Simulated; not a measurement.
# Cl6Ga2, r2SCAN: a self-consistent calculation at fixed positions

Program: an electronic-structure code (development build), plane waves with its own PAW datasets. The cell matches entry 8103997 of the Crystallography Open Database, at 0.975 times its volume per atom.

## Input

Lengths are in Å, energies in eV and positions fractional. Keys for the starting density, mixing and convergence are left out.

```yaml
crystal:
  lattice:
    - [0.0, 6.797385, 0.0]
    - [5.923789, -3.398692, 0.0]
    - [-1.845388, 3.398692, -5.677785]
  atoms:
    - { symbol: Cl, position: [0.7369, 0.0, 0.0] }
    - { symbol: Cl, position: [0.2631, 0.0, 0.0] }
    - { symbol: Cl, position: [0.30765, 0.1744, 0.5591] }
    - { symbol: Cl, position: [0.69235, 0.8256, 0.4409] }
    - { symbol: Cl, position: [0.17873, 0.55276, 0.1953] }
    - { symbol: Cl, position: [0.82127, 0.44724, 0.8047] }
    - { symbol: Ga, position: [0.34131, 0.91264, 0.23002] }
    - { symbol: Ga, position: [0.65869, 0.08736, 0.76998] }
kpoints:
  mp_grid: { grid: [3, 3, 3], shift: [0.0, 0.5, 0.5] }
magnetization:
  spin_polarized: false
scf:
  occupations: { method: cold, width: 0.1155 }
  lower_state_search: "off"
hamiltonian:
  pseudopotentials: { kind: paw }
  xc: r2scan
basis:
  ecutwfc: 500
```

## Result

- Free energy: -14092.0973 eV per cell, -1761.5122 eV per atom (its zero depends on the PAW datasets)
- Energy extrapolated to zero smearing: -14092.0973 eV per cell
- Valence electrons: 68
- k-points at the start of the run: 10
- Spin: not polarised

Electrons near each atom are the smooth valence density's integral over a sphere (radii in Å: Cl 1.28, Ga 1.40). The spheres may overlap, only waves up to 11 Å⁻¹ are summed, and the values aren't ionic charges.

| Atom | Electrons |
|---|---|
| Cl 1 | 6.28 |
| Cl 2 | 6.28 |
| Cl 3 | 6.28 |
| Cl 4 | 6.28 |
| Cl 5 | 6.28 |
| Cl 6 | 6.28 |
| Ga 7 | 12.54 |
| Ga 8 | 12.54 |

Long-wave Fourier components of the smooth valence density, as its integral over the cell times exp(-iG·r), in electrons:

| h k l | d, Å | Re | Im |
|---|---|---|---|
| 0 0 1 | 5.678 | 7.31 | 0.00 |
| 0 1 0 | 5.634 | 24.8 | 0.00 |
| 1 0 0 | 5.552 | -12.2 | 0.00 |
| 1 -1 1 | 5.552 | -12.2 | 0.00 |
| 1 -1 0 | 4.873 | -20.9 | 0.00 |
| 1 0 1 | 4.873 | -20.9 | 0.00 |
| 0 1 -1 | 4.811 | -13.0 | 0.00 |
| 0 1 1 | 3.495 | 19.3 | 0.00 |
| 1 0 -1 | 3.434 | 22.1 | 0.00 |
| 1 -1 2 | 3.434 | 22.1 | 0.00 |
| 1 -2 1 | 3.414 | -10.2 | 0.00 |
| 1 1 0 | 3.414 | -10.2 | 0.00 |
| 2 -1 1 | 3.399 | 27.3 | 0.00 |
| 1 0 2 | 2.964 | -7.35 | 0.00 |

This state isn't known to be the ground state.
